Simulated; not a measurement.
# ErV2O8K3, PBE: a self-consistent calculation at fixed positions

Program: an electronic-structure code (development build), plane waves with its own PAW datasets. The cell is strained, with displaced atoms. It was generated, and needn't be a real material.

## Input

Lengths are in Å, energies in eV and positions fractional. Keys for the starting density, mixing and convergence are left out.

```yaml
crystal:
  lattice:
    - [6.03850288, 0.03899703, 0.02666905]
    - [-2.985479, 5.28244593, 0.00379561]
    - [0.03448725, 0.02557884, 7.69177832]
  atoms:
    - { symbol: Er, position: [0.99461613, 0.99737649, 0.50550102] }
    - { symbol: V, position: [0.66190006, 0.33126023, 0.74314108] }
    - { symbol: V, position: [0.33376976, 0.66109036, 0.25214699] }
    - { symbol: O, position: [0.66958792, 0.33069922, 0.95899928] }
    - { symbol: O, position: [0.33088088, 0.66581381, 0.04415028] }
    - { symbol: O, position: [0.34520391, 0.17026005, 0.67604747] }
    - { symbol: O, position: [0.81945588, 0.1711907, 0.67255231] }
    - { symbol: O, position: [0.82671324, 0.65201833, 0.67168392] }
    - { symbol: O, position: [0.17626703, 0.34888549, 0.32309536] }
    - { symbol: O, position: [0.18200195, 0.82225212, 0.32958996] }
    - { symbol: O, position: [0.64795578, 0.82332789, 0.3274584] }
    - { symbol: K, position: [0.67115091, 0.34032217, 0.29815703] }
    - { symbol: K, position: [0.32615484, 0.66984095, 0.7008711] }
    - { symbol: K, position: [0.99802428, 0.00066133, 0.99619847] }
kpoints:
  mp_grid: { grid: [4, 4, 3], shift: [0.0, 0.0, 0.0] }
magnetization:
  spin_polarized: false
scf:
  occupations: { method: fermi_dirac }
  lower_state_search: "off"
hamiltonian:
  pseudopotentials: { kind: paw }
  xc: pbe
basis:
  ecutwfc: 420
```

## Result

- Free energy: -27078.5921 eV per cell, -1934.1852 eV per atom (its zero depends on the PAW datasets)
- Energy extrapolated to zero smearing: -27078.2456 eV per cell
- Valence electrons: 123
- k-points at the start of the run: 26
- Spin: not polarised

Electrons near each atom are the smooth valence density's integral over a sphere (radii in Å: Er 1.40, V 1.40, O 0.95, K 1.40). The spheres may overlap, only waves up to 11 Å⁻¹ are summed, and the values aren't ionic charges.

| Atom | Electrons |
|---|---|
| Er 1 | 20.01 |
| V 2 | 14.56 |
| V 3 | 14.97 |
| O 4 | 5.67 |
| O 5 | 5.75 |
| O 6 | 5.69 |
| O 7 | 5.71 |
| O 8 | 5.69 |
| O 9 | 5.70 |
| O 10 | 5.70 |
| O 11 | 5.68 |
| K 12 | 7.83 |
| K 13 | 7.83 |
| K 14 | 7.78 |

Long-wave Fourier components of the smooth valence density, as its integral over the cell times exp(-iG·r), in electrons:

| h k l | d, Å | Re | Im |
|---|---|---|---|
| 0 0 1 | 7.691 | -22.6 | 0.71 |
| 0 1 0 | 5.301 | 5.69 | 0.44 |
| 1 0 0 | 5.276 | 5.76 | 0.30 |
| 1 -1 0 | 5.218 | 5.49 | 0.47 |
| 0 1 1 | 4.378 | 2.61 | 1.42 |
| 1 0 1 | 4.373 | -33.3 | 0.17 |
| 0 1 -1 | 4.352 | -33.5 | -2.68 |
| 1 0 -1 | 4.329 | 2.70 | -1.66 |
| 1 -1 1 | 4.327 | 3.63 | 0.47 |
| 1 -1 -1 | 4.309 | -34.1 | -0.11 |
| 0 0 2 | 3.846 | -15.1 | -1.60 |
| 1 0 2 | 3.124 | 26.2 | 0.35 |
| 0 1 2 | 3.123 | 28.2 | -0.17 |
| 0 1 -2 | 3.103 | 26.0 | 1.18 |

This state isn't known to be the ground state.
